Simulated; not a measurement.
# S2MnCs, r2SCAN: a self-consistent calculation at fixed positions

Program: an electronic-structure code (development build), plane waves with its own PAW datasets. The cell is a known structure type with other elements put in, then strained and with its atoms displaced. It was generated, and needn't be a real material.

## Input

Lengths are in Å, energies in eV and positions fractional. Keys for the starting density, mixing and convergence are left out.

```yaml
crystal:
  lattice:
    - [2.081491, 3.451392, 0.011326]
    - [-2.075082, 3.447692, 0.077993]
    - [-0.108894, 0.084232, 6.909899]
  atoms:
    - { symbol: S, position: [0.336295, 0.330182, 0.75608], spin: 0.0 }
    - { symbol: S, position: [0.679395, 0.694363, 0.256541], spin: 0.0 }
    - { symbol: Mn, position: [0.351995, 0.313735, 0.417741], spin: 4.5 }
    - { symbol: Cs, position: [0.01316, 0.003181, 0.998199], spin: 0.0 }
kpoints:
  mp_grid: { grid: [5, 5, 3], shift: [0.0, 0.0, 0.0] }
magnetization:
  spin_polarized: true
  magnetic_field: -2.23
scf:
  occupations: { method: tetrahedron }
hamiltonian:
  pseudopotentials: { kind: paw }
  xc: r2scan
basis:
  ecutwfc: 500
```

## Result

- Free energy: -11402.6710 eV per cell, -2850.6678 eV per atom (its zero depends on the PAW datasets)
- Valence electrons: 36
- k-points at the start of the run: 38
- Spin: collinear
- Total spin moment of the cell: about -4.0 μB

Electrons near each atom are the smooth valence density's integral over a sphere (radii in Å: S 1.32, Mn 1.40, Cs 1.40). The spheres may overlap, only waves up to 11 Å⁻¹ are summed, and the values aren't ionic charges. The spin moments are the program's own, from other spheres that don't overlap.

| Atom | Electrons | Spin moment, μB |
|---|---|---|
| S 1 | 5.31 | 0.34 |
| S 2 | 5.40 | 0.06 |
| Mn 3 | 13.89 | -4.11 |
| Cs 4 | 6.86 | 0.07 |

Long-wave Fourier components of the smooth valence density, as its integral over the cell times exp(-iG·r), in electrons:

| h k l | d, Å | Re | Im |
|---|---|---|---|
| 0 0 1 | 6.906 | -4.81 | -6.62 |
| 1 0 0 | 3.563 | -5.94 | -9.10 |
| 0 1 0 | 3.555 | -3.16 | -10.1 |
| 0 0 2 | 3.453 | 2.95 | 10.0 |
| 1 1 0 | 3.449 | -5.80 | 9.68 |
| 0 1 1 | 3.214 | 7.57 | 9.94 |
| 1 0 -1 | 3.185 | 7.94 | 3.98 |
| 1 0 1 | 3.148 | 9.65 | 9.81 |
| 1 1 1 | 3.117 | 7.86 | -4.87 |
| 0 1 -1 | 3.111 | 6.45 | 6.44 |
| 1 1 -1 | 3.055 | 7.69 | -11.1 |
| 0 1 2 | 2.528 | 8.84 | -7.72 |
| 1 0 -2 | 2.497 | -5.59 | 0.79 |
| 1 1 2 | 2.471 | -5.27 | -0.51 |

This state isn't known to be the ground state.
